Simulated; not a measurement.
# Hg4TaSe4, r2SCAN: a self-consistent calculation at fixed positions

Program: an electronic-structure code (development build), plane waves with its own PAW datasets. The system is an isolated atom, molecule or cluster in a periodic box.

## Input

Lengths are in Å, energies in eV and positions fractional. Keys for the starting density, mixing and convergence are left out.

```yaml
crystal:
  lattice:
    - [12.204377, 0.0, 0.0]
    - [0.0, 12.434993, 0.0]
    - [0.0, 0.0, 12.629033]
  atoms:
    - { symbol: Hg, position: [0.397028729, 0.569697221, 0.313447557] }
    - { symbol: Hg, position: [0.545034304, 0.390233556, 0.686552443] }
    - { symbol: Ta, position: [0.470652879, 0.481203557, 0.502913572] }
    - { symbol: Se, position: [0.408196539, 0.318338701, 0.571511208] }
    - { symbol: Se, position: [0.604803844, 0.554171629, 0.606077024] }
    - { symbol: Hg, position: [0.465340984, 0.681661299, 0.586240399] }
    - { symbol: Se, position: [0.324354091, 0.603031648, 0.485860807] }
    - { symbol: Hg, position: [0.675645909, 0.527869963, 0.434942922] }
    - { symbol: Se, position: [0.542121299, 0.445181773, 0.329373668] }
kpoints:
  mp_grid: { grid: [1, 1, 1], shift: [0.0, 0.0, 0.0] }
magnetization:
  spin_polarized: false
scf:
  occupations: { method: gaussian, width: 0.1329 }
  lower_state_search: "off"
hamiltonian:
  pseudopotentials: { kind: paw }
  xc: r2scan
total_charge: 1
basis:
  ecutwfc: 500
```

## Result

- Free energy: -87156.3943 eV per cell, -9684.0438 eV per atom (its zero depends on the PAW datasets)
- Energy extrapolated to zero smearing: -87156.2944 eV per cell
- Valence electrons: 156
- k-points at the start of the run: 1
- Spin: not polarised

Electrons near each atom are the smooth valence density's integral over a sphere (radii in Å: Hg 1.40, Ta 1.40, Se 1.40). The spheres may overlap, only waves up to 11 Å⁻¹ are summed, and the values aren't ionic charges.

| Atom | Electrons |
|---|---|
| Hg 1 | 18.78 |
| Hg 2 | 18.77 |
| Ta 3 | 11.90 |
| Se 4 | 15.21 |
| Se 5 | 15.75 |
| Hg 6 | 18.86 |
| Se 7 | 15.44 |
| Hg 8 | 18.85 |
| Se 9 | 15.42 |

Long-wave Fourier components of the smooth valence density, as its integral over the cell times exp(-iG·r), in electrons:

| h k l | d, Å | Re | Im |
|---|---|---|---|
| 0 0 1 | 12.629 | -111 | 3.85 |
| 0 1 0 | 12.435 | -120 | 10.5 |
| 1 0 0 | 12.204 | -121 | -4.26 |
| 0 1 1 | 8.861 | 93.2 | -5.36 |
| 0 1 -1 | 8.861 | 73.3 | -20.2 |
| 1 0 1 | 8.776 | 76.0 | -4.13 |
| 1 0 -1 | 8.776 | 88.6 | 13.0 |
| 1 1 0 | 8.710 | 97.8 | -7.82 |
| 1 -1 0 | 8.710 | 82.9 | -1.46 |
| 1 1 1 | 7.170 | -62.5 | 2.84 |
| 1 1 -1 | 7.170 | -63.2 | 17.6 |
| 1 -1 1 | 7.170 | -43.4 | 0.46 |
| 1 -1 -1 | 7.170 | -70.9 | -5.84 |
| 0 0 2 | 6.314 | 25.4 | -13.8 |

This state isn't known to be the ground state.
